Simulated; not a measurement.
# As2Ca2Be2, PBE: a self-consistent calculation at fixed positions

Program: an electronic-structure code (development build), plane waves with its own PAW datasets. The cell is a known structure type with other elements put in, then strained and with its atoms displaced. It was generated, and needn't be a real material.

## Input

Lengths are in Å, energies in eV and positions fractional. Keys for the starting density, mixing and convergence are left out.

```yaml
crystal:
  lattice:
    - [4.118479, 0.097305, 0.001399]
    - [0.097305, 4.039108, 0.002622]
    - [0.00232, 0.004349, 7.329816]
  atoms:
    - { symbol: As, position: [0.964364, 0.506429, 0.793005] }
    - { symbol: As, position: [0.511512, 0.968418, 0.232119] }
    - { symbol: Ca, position: [0.985451, 0.513606, 0.340256] }
    - { symbol: Ca, position: [0.493943, 0.016659, 0.635575] }
    - { symbol: Be, position: [0.005804, 0.977285, 0.989188] }
    - { symbol: Be, position: [0.492075, 0.483237, 0.015938] }
kpoints:
  mp_grid: { grid: [5, 5, 3], shift: [0.0, 0.0, 0.5] }
magnetization:
  spin_polarized: false
scf:
  occupations: { method: fermi_dirac }
  lower_state_search: "off"
hamiltonian:
  pseudopotentials: { kind: paw }
  xc: pbe
basis:
  ecutwfc: 420
```

## Result

- Free energy: -13533.4007 eV per cell, -2255.5668 eV per atom (its zero depends on the PAW datasets)
- Energy extrapolated to zero smearing: -13533.3321 eV per cell
- Valence electrons: 54
- k-points at the start of the run: 38
- Spin: not polarised

Electrons near each atom are the smooth valence density's integral over a sphere (radii in Å: As 1.40, Ca 1.40, Be 1.31). The spheres may overlap, only waves up to 11 Å⁻¹ are summed, and the values aren't ionic charges.

| Atom | Electrons |
|---|---|
| As 1 | 14.07 |
| As 2 | 14.10 |
| Ca 3 | 8.54 |
| Ca 4 | 8.49 |
| Be 5 | 1.52 |
| Be 6 | 1.51 |

Long-wave Fourier components of the smooth valence density, as its integral over the cell times exp(-iG·r), in electrons:

| h k l | d, Å | Re | Im |
|---|---|---|---|
| 0 0 1 | 7.330 | -2.09 | -1.30 |
| 1 0 0 | 4.115 | -0.29 | 3.83 |
| 0 1 0 | 4.036 | -0.24 | 2.75 |
| 0 0 2 | 3.665 | -22.8 | 2.74 |
| 1 0 1 | 3.589 | 1.55 | 12.1 |
| 1 0 -1 | 3.587 | 3.38 | -11.0 |
| 0 1 1 | 3.537 | 0.20 | -10.8 |
| 0 1 -1 | 3.533 | -5.22 | 11.9 |
| 1 1 0 | 2.953 | -29.7 | -2.61 |
| 1 -1 0 | 2.815 | -28.2 | -1.73 |
| 1 1 1 | 2.740 | 3.52 | 0.14 |
| 1 0 2 | 2.738 | -1.78 | 14.1 |
| 1 1 -1 | 2.737 | 3.12 | -1.51 |
| 1 0 -2 | 2.736 | 1.33 | -19.4 |

This state isn't known to be the ground state.
